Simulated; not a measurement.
# OsSe, r2SCAN: a self-consistent calculation at fixed positions

Program: an electronic-structure code (development build), plane waves with its own PAW datasets. The cell is a known structure type with other elements put in, at an estimated volume. It was generated, and needn't be a real material.

## Input

Lengths are in Å, energies in eV and positions fractional. Keys for the starting density, mixing and convergence are left out.

```yaml
crystal:
  lattice:
    - [0.0, 2.68466633, 2.68466633]
    - [2.68466633, 0.0, 2.68466633]
    - [2.68466633, 2.68466633, 0.0]
  atoms:
    - { symbol: Os, position: [0.0, 0.0, 0.0] }
    - { symbol: Se, position: [0.25, 0.25, 0.25] }
kpoints:
  mp_grid: { grid: [6, 6, 6], shift: [0.0, 0.0, 0.0] }
magnetization:
  spin_polarized: false
scf:
  occupations: { method: cold, width: 0.2221 }
  lower_state_search: "off"
hamiltonian:
  pseudopotentials: { kind: paw }
  xc: r2scan
basis:
  ecutwfc: 500
```

## Result

- Free energy: -16874.3745 eV per cell, -8437.1872 eV per atom (its zero depends on the PAW datasets)
- Energy extrapolated to zero smearing: -16874.3642 eV per cell
- Valence electrons: 32
- k-points at the start of the run: 16
- Spin: not polarised

Electrons near each atom are the smooth valence density's integral over a sphere (radii in Å: Os 1.40, Se 1.40). The spheres may overlap, only waves up to 11 Å⁻¹ are summed, and the values aren't ionic charges.

| Atom | Electrons |
|---|---|
| Os 1 | 15.21 |
| Se 2 | 15.88 |

Long-wave Fourier components of the smooth valence density, as its integral over the cell times exp(-iG·r), in electrons:

| h k l | d, Å | Re | Im |
|---|---|---|---|
| 0 0 1 | 3.100 | 9.42 | -11.1 |
| 0 1 0 | 3.100 | 9.42 | -11.1 |
| 1 0 0 | 3.100 | 9.42 | -11.1 |
| 1 1 1 | 3.100 | 9.42 | 11.1 |
| 0 1 1 | 2.685 | -1.94 | 0.00 |
| 1 0 1 | 2.685 | -1.94 | 0.00 |
| 1 1 0 | 2.685 | -1.94 | 0.00 |
| 0 1 -1 | 1.898 | 12.0 | 0.00 |
| 1 0 -1 | 1.898 | 12.0 | 0.00 |
| 1 1 2 | 1.898 | 12.0 | 0.00 |
| 1 2 1 | 1.898 | 12.0 | 0.00 |
| 1 -1 0 | 1.898 | 12.0 | 0.00 |
| 2 1 1 | 1.898 | 12.0 | 0.00 |
| 0 1 2 | 1.619 | 3.19 | 6.10 |

This state isn't known to be the ground state.
